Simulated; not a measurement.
# Os4BaSb2, LDA +U with spin-orbit coupling: a self-consistent calculation at fixed positions

Program: an electronic-structure code (development build), plane waves with its own PAW datasets. The cell is a known structure type with other elements put in, at an estimated volume. It was generated, and needn't be a real material.

## Input

Lengths are in Å, energies in eV and positions fractional. Keys for the starting density, mixing and convergence are left out.

```yaml
crystal:
  lattice:
    - [2.22683111, 3.85698251, 0.0]
    - [-2.22683111, 3.85698251, 0.0]
    - [0.0, -2.57132134, 8.5815885]
  atoms:
    - { symbol: Os, position: [0.1438, 0.1438, 0.4314], spin: 2, spin_axis: [0.0, -0.28702, 0.95792] }
    - { symbol: Os, position: [0.8562, 0.8562, 0.5686], spin: 2, spin_axis: [0.0, -0.28702, 0.95792] }
    - { symbol: Os, position: [0.4423, 0.4423, 0.3269], spin: 2, spin_axis: [0.0, -0.28702, 0.95792] }
    - { symbol: Os, position: [0.5577, 0.5577, 0.6731], spin: 2, spin_axis: [0.0, -0.28702, 0.95792] }
    - { symbol: Ba, position: [0.0, 0.0, 0.0] }
    - { symbol: Sb, position: [0.2436, 0.2436, 0.7308] }
    - { symbol: Sb, position: [0.7564, 0.7564, 0.2692] }
kpoints:
  mp_grid: { grid: [5, 5, 2], shift: [0.0, 0.0, 0.0] }
magnetization:
  noncollinear: true
  spin_orbit: true
scf:
  occupations: { method: fermi_dirac }
hamiltonian:
  pseudopotentials: { kind: paw_fr }
  xc: lda
  hubbard:
    projectors: all-electron-ortho-atomic
    sites: [{ species: Os, l: d, u_eff: 1.92 }]
basis:
  ecutwfc: 420
```

## Result

- Free energy: -63036.2169 eV per cell, -9005.1738 eV per atom (its zero depends on the PAW datasets)
- Energy extrapolated to zero smearing: -63036.1267 eV per cell
- Valence electrons: 104
- k-points at the start of the run: 18
- Spin: spinor wavefunctions
- Total spin moment of the cell: about (0.0, -2.5, 1.1) μB

Electrons near each atom are the smooth valence density's integral over a sphere (radii in Å: Os 1.40, Ba 1.40, Sb 1.40). The spheres may overlap, only waves up to 11 Å⁻¹ are summed, and the values aren't ionic charges. The spin moments are the program's own, under a smooth weight round each atom that overlaps its neighbours', so an atom can show some of a neighbour's spin and they needn't add up to the total.

| Atom | Electrons | Spin moment (x, y, z), μB |
|---|---|---|
| Os 1 | 14.94 | 0.00, -0.64, 0.28 |
| Os 2 | 14.94 | 0.00, -0.64, 0.28 |
| Os 3 | 14.97 | 0.00, -0.35, 0.17 |
| Os 4 | 14.97 | 0.00, -0.35, 0.17 |
| Ba 5 | 7.39 | 0.00, 0.01, 0.00 |
| Sb 6 | 13.53 | 0.00, -0.02, 0.01 |
| Sb 7 | 13.53 | 0.00, -0.02, 0.01 |

Eigenvalues of the Hubbard occupation matrices (spin and orbital together):

- Os 1 5d: 0.45 0.45 0.68 0.68 0.73 0.74 0.80 0.83 0.89 0.89
- Os 2 5d: 0.45 0.45 0.68 0.68 0.73 0.74 0.80 0.83 0.89 0.89
- Os 3 5d: 0.57 0.60 0.67 0.67 0.70 0.72 0.78 0.81 0.88 0.89
- Os 4 5d: 0.57 0.60 0.67 0.67 0.70 0.72 0.78 0.81 0.88 0.89

Long-wave Fourier components of the smooth valence density, as its integral over the cell times exp(-iG·r), in electrons:

| h k l | d, Å | Re | Im |
|---|---|---|---|
| 0 0 1 | 8.582 | -35.6 | 0.00 |
| 0 0 2 | 4.291 | -14.5 | 0.00 |
| 0 1 0 | 3.814 | -1.36 | 0.00 |
| 1 0 0 | 3.814 | -1.36 | 0.00 |
| 1 1 -1 | 3.814 | -1.36 | 0.00 |
| 0 1 -1 | 3.695 | -4.58 | 0.00 |
| 1 0 -1 | 3.695 | -4.58 | 0.00 |
| 1 1 0 | 3.695 | -4.58 | 0.00 |
| 0 1 1 | 3.308 | 7.46 | 0.00 |
| 1 0 1 | 3.308 | 7.46 | 0.00 |
| 1 1 -2 | 3.308 | 7.47 | 0.00 |
| 0 1 -2 | 3.087 | 8.15 | 0.00 |
| 1 0 -2 | 3.087 | 8.15 | 0.00 |
| 1 1 1 | 3.087 | 8.15 | 0.00 |

This state isn't known to be the ground state.
